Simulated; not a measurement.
# Sb2Na2Ti2O, r2SCAN: a self-consistent calculation at fixed positions

Program: an electronic-structure code (development build), plane waves with its own PAW datasets. The cell is strained, with displaced atoms. It was generated, and needn't be a real material.

## Input

Lengths are in Å, energies in eV and positions fractional. Keys for the starting density, mixing and convergence are left out.

```yaml
crystal:
  lattice:
    - [0.000234, 4.180128, -0.000341]
    - [4.179993, 0.000234, 0.000571]
    - [2.088976, 2.090861, -8.330739]
  atoms:
    - { symbol: Sb, position: [0.111089, 0.156881, 0.747602] }
    - { symbol: Sb, position: [0.839108, 0.880617, 0.24285] }
    - { symbol: Na, position: [0.327145, 0.306587, 0.372246] }
    - { symbol: Na, position: [0.695334, 0.699468, 0.623333] }
    - { symbol: Ti, position: [0.473372, 0.014694, 0.997407] }
    - { symbol: Ti, position: [0.959318, 0.517847, 0.02228] }
    - { symbol: O, position: [0.495863, 0.532314, 0.988877] }
kpoints:
  mp_grid: { grid: [5, 5, 2], shift: [0.0, 0.0, 0.5] }
magnetization:
  spin_polarized: true
scf:
  occupations: { method: fermi_dirac }
hamiltonian:
  pseudopotentials: { kind: paw }
  xc: r2scan
basis:
  ecutwfc: 500
```

## Result

- Free energy: -21558.5849 eV per cell, -3079.7978 eV per atom (its zero depends on the PAW datasets)
- Energy extrapolated to zero smearing: -21558.5466 eV per cell
- Valence electrons: 78
- k-points at the start of the run: 25
- Spin: collinear
- Total spin moment of the cell: about 1.6 μB

Electrons near each atom are the smooth valence density's integral over a sphere (radii in Å: Sb 1.40, Na 1.40, Ti 1.40, O 0.95). The spheres may overlap, only waves up to 11 Å⁻¹ are summed, and the values aren't ionic charges. The spin moments are the program's own, from other spheres that don't overlap.

| Atom | Electrons | Spin moment, μB |
|---|---|---|
| Sb 1 | 13.23 | -0.05 |
| Sb 2 | 13.34 | -0.03 |
| Na 3 | 8.29 | 0.00 |
| Na 4 | 8.29 | 0.00 |
| Ti 5 | 10.94 | 0.53 |
| Ti 6 | 10.96 | 0.54 |
| O 7 | 5.73 | -0.02 |

Long-wave Fourier components of the smooth valence density, as its integral over the cell times exp(-iG·r), in electrons:

| h k l | d, Å | Re | Im |
|---|---|---|---|
| 0 0 1 | 8.331 | 16.3 | -1.08 |
| 0 0 2 | 4.165 | 0.11 | -2.83 |
| 1 0 1 | 4.055 | 6.25 | 2.34 |
| 0 1 0 | 4.055 | 4.36 | -0.35 |
| 1 0 0 | 4.054 | 3.16 | 3.36 |
| 0 1 1 | 4.054 | 5.78 | 0.75 |
| 0 1 -1 | 3.340 | -6.56 | 1.99 |
| 1 0 2 | 3.340 | -3.79 | -5.77 |
| 1 0 -1 | 3.340 | -6.70 | -0.82 |
| 0 1 2 | 3.339 | -3.09 | 3.66 |
| 1 1 1 | 2.956 | 20.6 | -0.96 |
| 1 -1 0 | 2.956 | 20.8 | 0.67 |
| 1 1 0 | 2.786 | -21.3 | -1.50 |
| 1 -1 1 | 2.786 | -18.9 | -1.80 |

This state isn't known to be the ground state.
